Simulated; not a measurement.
# LuFe3, HSE06: a self-consistent calculation at fixed positions

Program: an electronic-structure code (development build), plane waves with its own PAW datasets. The cell is a known structure type with other elements put in, at an estimated volume. It was generated, and needn't be a real material.

## Input

Lengths are in Å, energies in eV and positions fractional. Keys for the starting density, mixing and convergence are left out.

```yaml
crystal:
  lattice:
    - [3.857373, 0.0, 0.0]
    - [0.0, 3.857373, 0.0]
    - [0.0, 0.0, 3.857373]
  atoms:
    - { symbol: Lu, position: [0.0, 0.0, 0.0] }
    - { symbol: Fe, position: [0.0, 0.5, 0.5], spin: 4.0 }
    - { symbol: Fe, position: [0.5, 0.0, 0.5], spin: 4.0 }
    - { symbol: Fe, position: [0.5, 0.5, 0.0], spin: 4.0 }
kpoints:
  mp_grid: { grid: [5, 5, 5], shift: [0, 0, 0] }
magnetization:
  spin_polarized: true
scf:
  occupations: { method: gaussian, width: 0.0385 }
hamiltonian:
  pseudopotentials: { kind: paw }
  xc: hse06
basis:
  ecutwfc: 420
```

## Result

- Free energy: -28167.7548 eV per cell, -7041.9387 eV per atom (its zero depends on the PAW datasets)
- Energy extrapolated to zero smearing: -28167.7544 eV per cell
- Valence electrons: 73
- k-points at the start of the run: 10
- Spin: collinear
- Total spin moment of the cell: about 6.5 μB

Electrons near each atom are the smooth valence density's integral over a sphere (radii in Å: Lu 1.40, Fe 1.40). The spheres may overlap, only waves up to 11 Å⁻¹ are summed, and the values aren't ionic charges. The spin moments are the program's own, from other spheres that don't overlap.

| Atom | Electrons | Spin moment, μB |
|---|---|---|
| Lu 1 | 23.36 | -0.38 |
| Fe 2 | 15.71 | 2.60 |
| Fe 3 | 15.71 | 2.60 |
| Fe 4 | 15.70 | 2.64 |

Long-wave Fourier components of the smooth valence density, as the integral over the cell of the density times exp(-iG·r), in electrons:

| h k l | d, Å | Re | Im |
|---|---|---|---|
| 0 0 1 | 3.857 | 6.64 | 0.00 |
| 0 1 0 | 3.857 | 6.69 | 0.00 |
| 1 0 0 | 3.857 | 6.69 | 0.00 |
| 0 1 1 | 2.728 | 5.41 | 0.00 |
| 0 1 -1 | 2.728 | 5.43 | 0.00 |
| 1 0 1 | 2.728 | 5.41 | 0.00 |
| 1 0 -1 | 2.728 | 5.43 | 0.00 |
| 1 1 0 | 2.728 | 5.45 | 0.00 |
| 1 -1 0 | 2.728 | 5.42 | 0.00 |
| 1 1 1 | 2.227 | 41.6 | 0.00 |
| 1 1 -1 | 2.227 | 41.6 | 0.00 |
| 1 -1 1 | 2.227 | 41.6 | 0.00 |
| 1 -1 -1 | 2.227 | 41.6 | 0.00 |
| 0 0 2 | 1.929 | 36.2 | 0.00 |

This state isn't known to be the ground state.
